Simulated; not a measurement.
# SrBi2Rh6, PBE: a self-consistent calculation at fixed positions

Program: an electronic-structure code (development build), plane waves with its own PAW datasets. The cell is a known structure type with other elements put in, at an estimated volume. It was generated, and needn't be a real material.

## Input

Lengths are in Å, energies in eV and positions fractional. Keys for the starting density, mixing and convergence are left out.

```yaml
crystal:
  lattice:
    - [2.980452, 5.162294, 0.0]
    - [-2.980452, 5.162294, 0.0]
    - [0.0, 0.0, 5.745086]
  atoms:
    - { symbol: Sr, position: [0.0, 0.0, 0.0] }
    - { symbol: Bi, position: [0.33333, 0.33334, 0.5] }
    - { symbol: Bi, position: [0.66667, 0.66666, 0.5] }
    - { symbol: Rh, position: [0.6278, 0.3722, 0.2764] }
    - { symbol: Rh, position: [0.0, 0.6278, 0.2764] }
    - { symbol: Rh, position: [0.3722, 0.0, 0.2764] }
    - { symbol: Rh, position: [0.0, 0.3722, 0.7236] }
    - { symbol: Rh, position: [0.3722, 0.6278, 0.7236] }
    - { symbol: Rh, position: [0.6278, 0.0, 0.7236] }
kpoints:
  mp_grid: { grid: [4, 4, 3], shift: [0.0, 0.0, 0.0] }
magnetization:
  spin_polarized: false
scf:
  occupations: { method: gaussian, width: 0.0575 }
  lower_state_search: "off"
hamiltonian:
  pseudopotentials: { kind: paw }
  xc: pbe
basis:
  ecutwfc: 420
```

## Result

- Free energy: -66736.6419 eV per cell, -7415.1824 eV per atom (its zero depends on the PAW datasets)
- Energy extrapolated to zero smearing: -66736.6365 eV per cell
- Valence electrons: 142
- k-points at the start of the run: 9
- Spin: not polarised

Electrons near each atom are the smooth valence density's integral over a sphere (radii in Å: Sr 1.40, Bi 1.40, Rh 1.40). The spheres may overlap, only waves up to 11 Å⁻¹ are summed, and the values aren't ionic charges.

| Atom | Electrons |
|---|---|
| Sr 1 | 8.39 |
| Bi 2 | 14.40 |
| Bi 3 | 14.40 |
| Rh 4 | 16.69 |
| Rh 5 | 16.69 |
| Rh 6 | 16.69 |
| Rh 7 | 16.69 |
| Rh 8 | 16.69 |
| Rh 9 | 16.69 |

Long-wave Fourier components of the smooth valence density, as its integral over the cell times exp(-iG·r), in electrons:

| h k l | d, Å | Re | Im |
|---|---|---|---|
| 0 0 1 | 5.745 | -31.6 | 0.00 |
| 1 0 0 | 5.162 | -15.6 | 0.00 |
| 0 1 0 | 5.162 | -15.6 | 0.00 |
| 1 1 0 | 5.162 | -15.6 | 0.00 |
| 1 0 1 | 3.840 | 17.4 | 0.00 |
| 1 0 -1 | 3.840 | 17.4 | 0.00 |
| 1 1 1 | 3.840 | 17.4 | 0.00 |
| 1 1 -1 | 3.840 | 17.4 | 0.00 |
| 0 1 1 | 3.840 | 17.4 | 0.00 |
| 0 1 -1 | 3.840 | 17.4 | 0.00 |
| 1 2 0 | 2.981 | -10.2 | 0.00 |
| 1 -1 0 | 2.981 | -10.2 | 0.00 |
| 2 1 0 | 2.981 | -10.2 | 0.00 |
| 0 0 2 | 2.873 | -39.3 | 0.00 |

This state isn't known to be the ground state.
